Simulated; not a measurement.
# Co4B4Er4, PBE: a self-consistent calculation at fixed positions

Program: an electronic-structure code (development build), plane waves with its own PAW datasets. The cell is disordered. It was generated, and needn't be a real material.

## Input

Lengths are in Å, energies in eV and positions fractional. Keys for the starting density, mixing and convergence are left out.

```yaml
crystal:
  lattice:
    - [5.472851, -0.084731, 0.748461]
    - [1.245911, 4.580819, 4.050338]
    - [1.285996, -1.938236, 6.090393]
  atoms:
    - { symbol: Co, position: [0.564116, 0.307128, 0.215395] }
    - { symbol: Co, position: [0.022236, 0.323336, 0.706471] }
    - { symbol: Co, position: [0.004785, 0.307821, 0.195449] }
    - { symbol: Co, position: [0.402178, 0.586279, 0.88826] }
    - { symbol: B, position: [0.289822, 0.283016, 0.894984] }
    - { symbol: B, position: [0.630382, 0.2508, 0.907213] }
    - { symbol: B, position: [0.818607, 0.514537, 0.92414] }
    - { symbol: B, position: [0.102891, 0.039216, 0.986123] }
    - { symbol: Er, position: [0.26185, 0.96587, 0.513956] }
    - { symbol: Er, position: [0.160708, 0.659428, 0.288588] }
    - { symbol: Er, position: [0.629821, 0.49836, 0.492233] }
    - { symbol: Er, position: [0.678851, 0.947539, 0.743576] }
kpoints:
  mp_grid: { grid: [4, 3, 3], shift: [0.0, 0.5, 0.0] }
magnetization:
  spin_polarized: false
scf:
  occupations: { method: fermi_dirac }
  lower_state_search: "off"
hamiltonian:
  pseudopotentials: { kind: paw }
  xc: pbe
basis:
  ecutwfc: 420
```

## Result

- Free energy: -69467.9105 eV per cell, -5788.9925 eV per atom (its zero depends on the PAW datasets)
- Energy extrapolated to zero smearing: -69466.8349 eV per cell
- Valence electrons: 168
- k-points at the start of the run: 19
- Spin: not polarised

Electrons near each atom are the smooth valence density's integral over a sphere (radii in Å: Co 1.39, B 1.15, Er 1.40). The spheres may overlap, only waves up to 11 Å⁻¹ are summed, and the values aren't ionic charges.

| Atom | Electrons |
|---|---|
| Co 1 | 16.93 |
| Co 2 | 17.11 |
| Co 3 | 16.82 |
| Co 4 | 16.98 |
| B 5 | 2.91 |
| B 6 | 2.89 |
| B 7 | 2.71 |
| B 8 | 2.66 |
| Er 9 | 20.21 |
| Er 10 | 20.29 |
| Er 11 | 20.33 |
| Er 12 | 20.17 |

Long-wave Fourier components of the smooth valence density, as its integral over the cell times exp(-iG·r), in electrons:

| h k l | d, Å | Re | Im |
|---|---|---|---|
| 0 0 1 | 5.721 | -18.9 | 0.66 |
| 0 1 0 | 5.571 | -24.3 | -13.9 |
| 1 0 0 | 5.156 | -7.81 | -9.22 |
| 0 1 1 | 5.035 | -16.9 | 14.1 |
| 1 1 1 | 4.483 | 9.98 | 2.46 |
| 1 0 1 | 4.391 | -14.8 | -8.40 |
| 1 1 0 | 4.122 | 20.3 | -16.3 |
| 1 -1 0 | 3.517 | -14.0 | 10.0 |
| 1 0 -1 | 3.440 | 14.7 | 12.4 |
| 0 1 -1 | 3.408 | -0.27 | -27.9 |
| 1 1 2 | 3.134 | 4.35 | -19.6 |
| 1 -1 -1 | 3.095 | 35.5 | 12.7 |
| 0 1 2 | 3.046 | -23.3 | 4.07 |
| 1 2 1 | 2.987 | -21.1 | -1.38 |

This state isn't known to be the ground state.
